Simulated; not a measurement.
# Mg2Mn2Ge2, r2SCAN with spin-orbit coupling: a self-consistent calculation at fixed positions

Program: an electronic-structure code (development build), plane waves with its own PAW datasets. The cell matches entry 1539696 of the Crystallography Open Database, at 1.030 times its volume per atom.

## Input

Lengths are in Å, energies in eV and positions fractional. Keys for the starting density, mixing and convergence are left out.

```yaml
crystal:
  lattice:
    - [4.00153, 0.0, 0.0]
    - [0.0, 4.00153, 0.0]
    - [0.0, 0.0, 6.613682]
  atoms:
    - { symbol: Mg, position: [0.0, 0.5, 0.165] }
    - { symbol: Mg, position: [0.5, 0.0, 0.835] }
    - { symbol: Mn, position: [0.0, 0.0, 0.0] }
    - { symbol: Mn, position: [0.5, 0.5, 0.0] }
    - { symbol: Ge, position: [0.0, 0.5, 0.742] }
    - { symbol: Ge, position: [0.5, 0.0, 0.258] }
kpoints:
  mp_grid: { grid: [5, 5, 3], shift: [0.5, 0.5, 0.5] }
magnetization:
  noncollinear: true
  spin_orbit: true
scf:
  occupations: { method: gaussian, width: 0.0406 }
hamiltonian:
  pseudopotentials: { kind: paw_fr }
  xc: r2scan
basis:
  ecutwfc: 500
```

## Result

- Free energy: -20253.1123 eV per cell, -3375.5187 eV per atom (its zero depends on the PAW datasets)
- Energy extrapolated to zero smearing: -20253.1077 eV per cell
- Valence electrons: 78
- k-points at the start of the run: 12
- Spin: spinor wavefunctions, with every site's spin moment under 0.01 μB

Electrons near each atom are the smooth valence density's integral over a sphere (radii in Å: Mg 1.40, Mn 1.40, Ge 1.40). The spheres may overlap, only waves up to 11 Å⁻¹ are summed, and the values aren't ionic charges.

| Atom | Electrons |
|---|---|
| Mg 1 | 9.69 |
| Mg 2 | 9.69 |
| Mn 3 | 15.05 |
| Mn 4 | 15.05 |
| Ge 5 | 12.92 |
| Ge 6 | 12.92 |

Long-wave Fourier components of the smooth valence density, as its integral over the cell times exp(-iG·r), in electrons:

| h k l | d, Å | Re | Im |
|---|---|---|---|
| 0 0 1 | 6.614 | 35.6 | 0.00 |
| 0 1 1 | 3.424 | 0.00 | -7.91 |
| 0 1 -1 | 3.424 | 0.00 | 7.91 |
| 1 0 1 | 3.424 | 0.00 | 7.91 |
| 1 0 -1 | 3.424 | 0.00 | -7.91 |
| 0 0 2 | 3.307 | -5.02 | 0.00 |
| 1 1 0 | 2.829 | -12.3 | 0.00 |
| 1 -1 0 | 2.829 | -12.3 | 0.00 |
| 1 1 1 | 2.601 | 12.9 | 0.00 |
| 1 1 -1 | 2.601 | 12.9 | 0.00 |
| 1 -1 1 | 2.601 | 12.9 | 0.00 |
| 1 -1 -1 | 2.601 | 12.9 | 0.00 |
| 0 1 2 | 2.549 | 0.00 | 13.4 |
| 0 1 -2 | 2.549 | 0.00 | -13.4 |

A later search on this cell and these settings reached a state 266 meV per atom lower, so the state above isn't the ground state.
